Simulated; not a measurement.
# Ge6Ta3, a composed functional: a self-consistent calculation at fixed positions

Program: an electronic-structure code (development build), plane waves with its own PAW datasets. The cell is disordered. It was generated, and needn't be a real material.

## Input

Lengths are in Å, energies in eV and positions fractional. Keys for the starting density, mixing and convergence are left out.

```yaml
crystal:
  lattice:
    - [4.122998, -0.5778, -0.639473]
    - [-0.199401, 5.50527, 0.285993]
    - [0.434531, 0.000501, 6.268154]
  atoms:
    - { symbol: Ge, position: [0.438068, 0.791912, 0.455452] }
    - { symbol: Ge, position: [0.715349, 0.149924, 0.589083] }
    - { symbol: Ge, position: [0.961715, 0.933896, 0.365992] }
    - { symbol: Ge, position: [0.231539, 0.01203, 0.057495] }
    - { symbol: Ge, position: [0.353717, 0.522603, 0.181273] }
    - { symbol: Ge, position: [0.845476, 0.50569, 0.372995] }
    - { symbol: Ta, position: [0.802793, 0.318545, 0.995994] }
    - { symbol: Ta, position: [0.28051, 0.390522, 0.680214] }
    - { symbol: Ta, position: [0.662857, 0.807041, 0.89199] }
kpoints:
  mp_grid: { grid: [4, 4, 3], shift: [0.5, 0.5, 0.0] }
magnetization:
  spin_polarized: false
scf:
  occupations: { method: fermi_dirac }
  lower_state_search: "off"
hamiltonian:
  pseudopotentials: { kind: paw }
  xc: { exchange: b88, correlation: pbe }
basis:
  ecutwfc: 420
```

## Result

- Free energy: -55727.7120 eV per cell, -6191.9680 eV per atom (its zero depends on the PAW datasets)
- Energy extrapolated to zero smearing: -55727.6220 eV per cell
- Valence electrons: 123
- k-points at the start of the run: 24
- Spin: not polarised

Electrons near each atom are the smooth valence density's integral over a sphere (radii in Å: Ge 1.40, Ta 1.40). The spheres may overlap, only waves up to 11 Å⁻¹ are summed, and the values aren't ionic charges.

| Atom | Electrons |
|---|---|
| Ge 1 | 13.83 |
| Ge 2 | 13.82 |
| Ge 3 | 13.67 |
| Ge 4 | 13.41 |
| Ge 5 | 13.56 |
| Ge 6 | 13.68 |
| Ta 7 | 11.50 |
| Ta 8 | 11.43 |
| Ta 9 | 11.41 |

Long-wave Fourier components of the smooth valence density, as its integral over the cell times exp(-iG·r), in electrons:

| h k l | d, Å | Re | Im |
|---|---|---|---|
| 0 0 1 | 6.257 | -8.09 | -14.1 |
| 0 1 0 | 5.423 | 0.71 | 1.79 |
| 0 1 1 | 4.171 | 12.8 | -0.54 |
| 1 0 0 | 4.131 | -4.55 | 5.84 |
| 0 1 -1 | 4.029 | -12.6 | -10.2 |
| 1 -1 0 | 3.608 | -1.21 | 11.3 |
| 1 0 -1 | 3.575 | 6.07 | -1.10 |
| 1 0 1 | 3.333 | -8.26 | -18.8 |
| 1 -1 -1 | 3.255 | 19.3 | -3.51 |
| 0 0 2 | 3.129 | 16.4 | 3.81 |
| 1 1 0 | 3.037 | 12.2 | -7.25 |
| 1 -1 1 | 3.011 | -1.20 | -12.1 |
| 1 1 -1 | 2.772 | 5.39 | 1.93 |
| 0 1 2 | 2.752 | -5.47 | 2.59 |

This state isn't known to be the ground state.
